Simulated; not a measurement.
# C4O4, PBE: a self-consistent calculation at fixed positions

Program: an electronic-structure code (development build), plane waves with its own PAW datasets. The cell is strained, with displaced atoms. It was generated, and needn't be a real material.

## Input

Lengths are in Å, energies in eV and positions fractional. Keys for the starting density, mixing and convergence are left out.

```yaml
crystal:
  lattice:
    - [5.98161884, 0.05257014, 0.04106769]
    - [0.05257014, 5.78497782, 0.0334262]
    - [0.04106769, 0.0334262, 5.52962983]
  atoms:
    - { symbol: C, position: [0.96511688, 0.93233036, 0.94265415] }
    - { symbol: C, position: [0.52566331, 0.03477245, 0.4507601] }
    - { symbol: C, position: [0.46580451, 0.5486079, 0.03574489] }
    - { symbol: C, position: [0.03929736, 0.47144331, 0.51612644] }
    - { symbol: O, position: [0.08151224, 0.07864661, 0.07563358] }
    - { symbol: O, position: [0.41220794, 0.95745736, 0.54682917] }
    - { symbol: O, position: [0.58854345, 0.41827686, 0.91906624] }
    - { symbol: O, position: [0.94520719, 0.59116443, 0.43829841] }
kpoints:
  mp_grid: { grid: [3, 3, 3], shift: [0.0, 0.5, 0.0] }
magnetization:
  spin_polarized: false
scf:
  occupations: { method: gaussian, width: 0.0244 }
  lower_state_search: "off"
hamiltonian:
  pseudopotentials: { kind: paw }
  xc: pbe
basis:
  ecutwfc: 420
```

## Result

- Free energy: -3260.3061 eV per cell, -407.5383 eV per atom (its zero depends on the PAW datasets)
- Energy extrapolated to zero smearing: -3260.3061 eV per cell
- Valence electrons: 40
- k-points at the start of the run: 14
- Spin: not polarised

Electrons near each atom are the smooth valence density's integral over a sphere (radii in Å: C 1.06, O 0.95). The spheres may overlap, only waves up to 11 Å⁻¹ are summed, and the values aren't ionic charges.

| Atom | Electrons |
|---|---|
| C 1 | 3.73 |
| C 2 | 5.75 |
| C 3 | 4.23 |
| C 4 | 5.65 |
| O 5 | 5.62 |
| O 6 | 6.35 |
| O 7 | 5.81 |
| O 8 | 6.32 |

Long-wave Fourier components of the smooth valence density, as its integral over the cell times exp(-iG·r), in electrons:

| h k l | d, Å | Re | Im |
|---|---|---|---|
| 1 0 0 | 5.980 | 0.56 | -1.10 |
| 0 1 0 | 5.784 | 0.59 | 0.03 |
| 0 0 1 | 5.529 | -0.91 | -0.61 |
| 1 1 0 | 4.195 | -1.18 | -4.22 |
| 1 -1 0 | 4.121 | -0.81 | -7.88 |
| 1 0 1 | 4.089 | -1.45 | -2.96 |
| 1 0 -1 | 4.032 | 0.75 | 5.53 |
| 0 1 1 | 4.020 | -0.32 | -5.80 |
| 0 1 -1 | 3.974 | -1.13 | -3.99 |
| 1 1 1 | 3.372 | 21.6 | 0.97 |
| 1 1 -1 | 3.313 | 22.4 | -3.69 |
| 1 -1 1 | 3.307 | 22.5 | 0.51 |
| 1 -1 -1 | 3.302 | 20.0 | 1.02 |
| 2 0 0 | 2.990 | 17.1 | -0.94 |

This state isn't known to be the ground state.
